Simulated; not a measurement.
# FeO3Ba, PBE +U: a self-consistent calculation at fixed positions

Program: an electronic-structure code (development build), plane waves with its own PAW datasets. The cell is strained, with displaced atoms. It was generated, and needn't be a real material.

## Input

Lengths are in Å, energies in eV and positions fractional. Keys for the starting density, mixing and convergence are left out.

```yaml
crystal:
  lattice:
    - [3.983336, 0.003428, 0.036636]
    - [0.003428, 3.905963, 0.043681]
    - [0.036636, 0.043681, 4.006989]
  atoms:
    - { symbol: Fe, position: [0.476826, 0.511804, 0.516847] }
    - { symbol: O, position: [0.500782, 0.494324, 0.993166] }
    - { symbol: O, position: [0.000762, 0.494458, 0.4998] }
    - { symbol: O, position: [0.508948, 0.993862, 0.506717] }
    - { symbol: Ba, position: [0.005774, 0.00331, 0.026343] }
kpoints:
  mp_grid: { grid: [5, 5, 5], shift: [0.5, 0.5, 0.5] }
magnetization:
  spin_polarized: true
scf:
  occupations: { method: fermi_dirac }
hamiltonian:
  pseudopotentials: { kind: paw }
  xc: pbe
  hubbard:
    projectors: all-electron-ortho-atomic
    sites: [{ species: Fe, l: d, u: 1.8, j: 0.59 }]
basis:
  ecutwfc: 420
```

## Result

- Free energy: -12133.6285 eV per cell, -2426.7257 eV per atom (its zero depends on the PAW datasets)
- Energy extrapolated to zero smearing: -12133.6147 eV per cell
- Valence electrons: 44
- k-points at the start of the run: 63
- Spin: collinear
- Total spin moment of the cell: about 4.0 μB

Electrons near each atom are the smooth valence density's integral over a sphere (radii in Å: Fe 1.40, O 0.95, Ba 1.40). The spheres may overlap, only waves up to 11 Å⁻¹ are summed, and the values aren't ionic charges. The spin moments are the program's own, from other spheres that don't overlap.

| Atom | Electrons | Spin moment, μB |
|---|---|---|
| Fe 1 | 16.19 | 3.05 |
| O 2 | 5.63 | 0.15 |
| O 3 | 5.64 | 0.16 |
| O 4 | 5.65 | 0.17 |
| Ba 5 | 7.46 | 0.01 |

Eigenvalues of the Hubbard occupation matrices (spin up; spin down):

- Fe 1 3d: 0.81 0.83 0.99 1.00 1.00; 0.25 0.25 0.25 0.32 0.33

Long-wave Fourier components of the smooth valence density, as the integral over the cell of the density times exp(-iG·r), in electrons:

| h k l | d, Å | Re | Im |
|---|---|---|---|
| 0 0 1 | 4.006 | -12.6 | 0.92 |
| 1 0 0 | 3.983 | -12.4 | -1.76 |
| 0 1 0 | 3.905 | -12.5 | 0.68 |
| 1 0 1 | 2.851 | 9.51 | -0.77 |
| 0 1 1 | 2.828 | 9.31 | -2.70 |
| 1 0 -1 | 2.799 | 9.06 | 3.26 |
| 1 1 0 | 2.791 | 9.36 | 0.68 |
| 1 -1 0 | 2.787 | 9.15 | 2.72 |
| 0 1 -1 | 2.766 | 9.29 | 0.59 |
| 1 1 1 | 2.321 | 3.16 | 0.10 |
| 1 -1 -1 | 2.291 | 3.52 | -3.42 |
| 1 -1 1 | 2.284 | 3.04 | -2.00 |
| 1 1 -1 | 2.260 | 3.06 | -1.33 |
| 0 0 2 | 2.003 | 18.1 | -2.03 |

This state isn't known to be the ground state.
